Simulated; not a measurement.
# Br5Ru2, BLYP: a self-consistent calculation at fixed positions

Program: an electronic-structure code (development build), plane waves with its own PAW datasets. The cell is a crystal's, with a point defect. It was generated, and needn't be a real material.

## Input

Lengths are in Å, energies in eV and positions fractional. Keys for the starting density, mixing and convergence are left out.

```yaml
crystal:
  lattice:
    - [3.235406, 5.601658, 0.004293]
    - [-3.286329, 5.631058, 0.025741]
    - [-0.019356, 0.015648, 5.872828]
  atoms:
    - { symbol: Br, position: [0.307444, 0.687664, 0.25625] }
    - { symbol: Br, position: [0.999046, 0.312439, 0.249287] }
    - { symbol: Br, position: [0.689423, 0.310561, 0.745825] }
    - { symbol: Br, position: [0.695654, 0.000649, 0.251202] }
    - { symbol: Br, position: [0.000782, 0.688846, 0.757593] }
    - { symbol: Ru, position: [0.005097, 0.005238, 0.002793] }
    - { symbol: Ru, position: [0.995949, 7.5e-05, 0.501237] }
kpoints:
  mp_grid: { grid: [3, 3, 3], shift: [0.0, 0.5, 0.0] }
magnetization:
  spin_polarized: false
scf:
  occupations: { method: fermi_dirac, width: 0.0497 }
  lower_state_search: "off"
hamiltonian:
  pseudopotentials: { kind: paw }
  xc: blyp
basis:
  ecutwfc: 420
```

## Result

- Free energy: -25759.4822 eV per cell, -3679.9260 eV per atom (its zero depends on the PAW datasets)
- Energy extrapolated to zero smearing: -25759.4578 eV per cell
- Valence electrons: 67
- k-points at the start of the run: 14
- Spin: not polarised

Electrons near each atom are the smooth valence density's integral over a sphere (radii in Å: Br 1.40, Ru 1.40). The spheres may overlap, only waves up to 11 Å⁻¹ are summed, and the values aren't ionic charges.

| Atom | Electrons |
|---|---|
| Br 1 | 6.13 |
| Br 2 | 6.14 |
| Br 3 | 6.12 |
| Br 4 | 6.09 |
| Br 5 | 6.11 |
| Ru 6 | 15.07 |
| Ru 7 | 15.11 |

Long-wave Fourier components of the smooth valence density, as its integral over the cell times exp(-iG·r), in electrons:

| h k l | d, Å | Re | Im |
|---|---|---|---|
| 0 0 1 | 5.873 | -0.12 | -5.67 |
| 0 1 0 | 5.662 | 24.3 | -0.47 |
| 1 0 0 | 5.618 | 32.2 | 5.00 |
| 1 1 0 | 5.616 | 32.1 | 4.77 |
| 0 1 1 | 4.093 | -0.04 | -4.61 |
| 1 1 1 | 4.070 | -4.28 | 0.38 |
| 1 0 -1 | 4.066 | 4.35 | -1.86 |
| 0 1 -1 | 4.059 | -0.01 | 4.04 |
| 1 0 1 | 4.053 | -3.68 | 0.55 |
| 1 1 -1 | 4.048 | 3.51 | -2.22 |
| 1 -1 0 | 3.261 | 12.3 | 3.34 |
| 1 2 0 | 3.260 | 12.3 | 2.34 |
| 2 1 0 | 3.234 | 13.6 | -2.46 |
| 0 0 2 | 2.936 | 5.11 | -0.14 |

This state isn't known to be the ground state.
